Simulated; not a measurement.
# O8Cr2Au2, r2SCAN: a self-consistent calculation at fixed positions

Program: an electronic-structure code (development build), plane waves with its own PAW datasets. The cell is a known structure type with other elements put in, at an estimated volume. It was generated, and needn't be a real material.

## Input

Lengths are in Å, energies in eV and positions fractional. Keys for the starting density, mixing and convergence are left out.

```yaml
crystal:
  lattice:
    - [4.836002, 2.947187, 0.0]
    - [4.836002, -2.947187, 0.0]
    - [0.165706, 0.0, -4.768928]
  atoms:
    - { symbol: O, position: [0.1249, 0.1249, 0.218] }
    - { symbol: O, position: [0.8751, 0.8751, 0.782] }
    - { symbol: Cr, position: [0.253, 0.253, 0.495] }
    - { symbol: Cr, position: [0.747, 0.747, 0.505] }
    - { symbol: O, position: [0.3786, 0.918, 0.7067] }
    - { symbol: O, position: [0.082, 0.6214, 0.2933] }
    - { symbol: O, position: [0.6214, 0.082, 0.2933] }
    - { symbol: O, position: [0.918, 0.3786, 0.7067] }
    - { symbol: O, position: [0.4104, 0.4104, 0.755] }
    - { symbol: O, position: [0.5896, 0.5896, 0.245] }
    - { symbol: Au, position: [0.7737, 0.2263, 0.0] }
    - { symbol: Au, position: [0.2263, 0.7737, 0.0] }
kpoints:
  mp_grid: { grid: [4, 4, 4], shift: [0.0, 0.0, 0.5] }
magnetization:
  spin_polarized: false
scf:
  occupations: { method: fermi_dirac }
  lower_state_search: "off"
hamiltonian:
  pseudopotentials: { kind: paw }
  xc: r2scan
basis:
  ecutwfc: 500
```

## Result

- Free energy: -37627.7169 eV per cell, -3135.6431 eV per atom (its zero depends on the PAW datasets)
- Energy extrapolated to zero smearing: -37627.5748 eV per cell
- Valence electrons: 114
- k-points at the start of the run: 20
- Spin: not polarised

Electrons near each atom are the smooth valence density's integral over a sphere (radii in Å: O 0.95, Cr 1.40, Au 1.40). The spheres may overlap, only waves up to 11 Å⁻¹ are summed, and the values aren't ionic charges.

| Atom | Electrons |
|---|---|
| O 1 | 5.66 |
| O 2 | 5.66 |
| Cr 3 | 14.02 |
| Cr 4 | 14.02 |
| O 5 | 5.68 |
| O 6 | 5.68 |
| O 7 | 5.68 |
| O 8 | 5.68 |
| O 9 | 5.54 |
| O 10 | 5.54 |
| Au 11 | 18.18 |
| Au 12 | 18.18 |

Long-wave Fourier components of the smooth valence density, as its integral over the cell times exp(-iG·r), in electrons:

| h k l | d, Å | Re | Im |
|---|---|---|---|
| 0 1 0 | 5.032 | 4.24 | 0.00 |
| 1 0 0 | 5.032 | 4.24 | 0.00 |
| 1 1 0 | 4.833 | 6.01 | 0.00 |
| 0 0 1 | 4.769 | 4.23 | 0.00 |
| 0 1 1 | 3.493 | 4.63 | 0.00 |
| 1 0 1 | 3.493 | 4.63 | 0.00 |
| 1 1 1 | 3.455 | 46.6 | 0.00 |
| 0 1 -1 | 3.431 | 5.16 | 0.00 |
| 1 0 -1 | 3.431 | 5.16 | 0.00 |
| 1 1 -1 | 3.337 | 46.2 | 0.00 |
| 1 -1 0 | 2.947 | -3.04 | 0.00 |
| 1 2 0 | 2.827 | -2.77 | 0.00 |
| 2 1 0 | 2.827 | -2.77 | 0.00 |
| 0 2 0 | 2.516 | -26.9 | 0.00 |

This state isn't known to be the ground state.
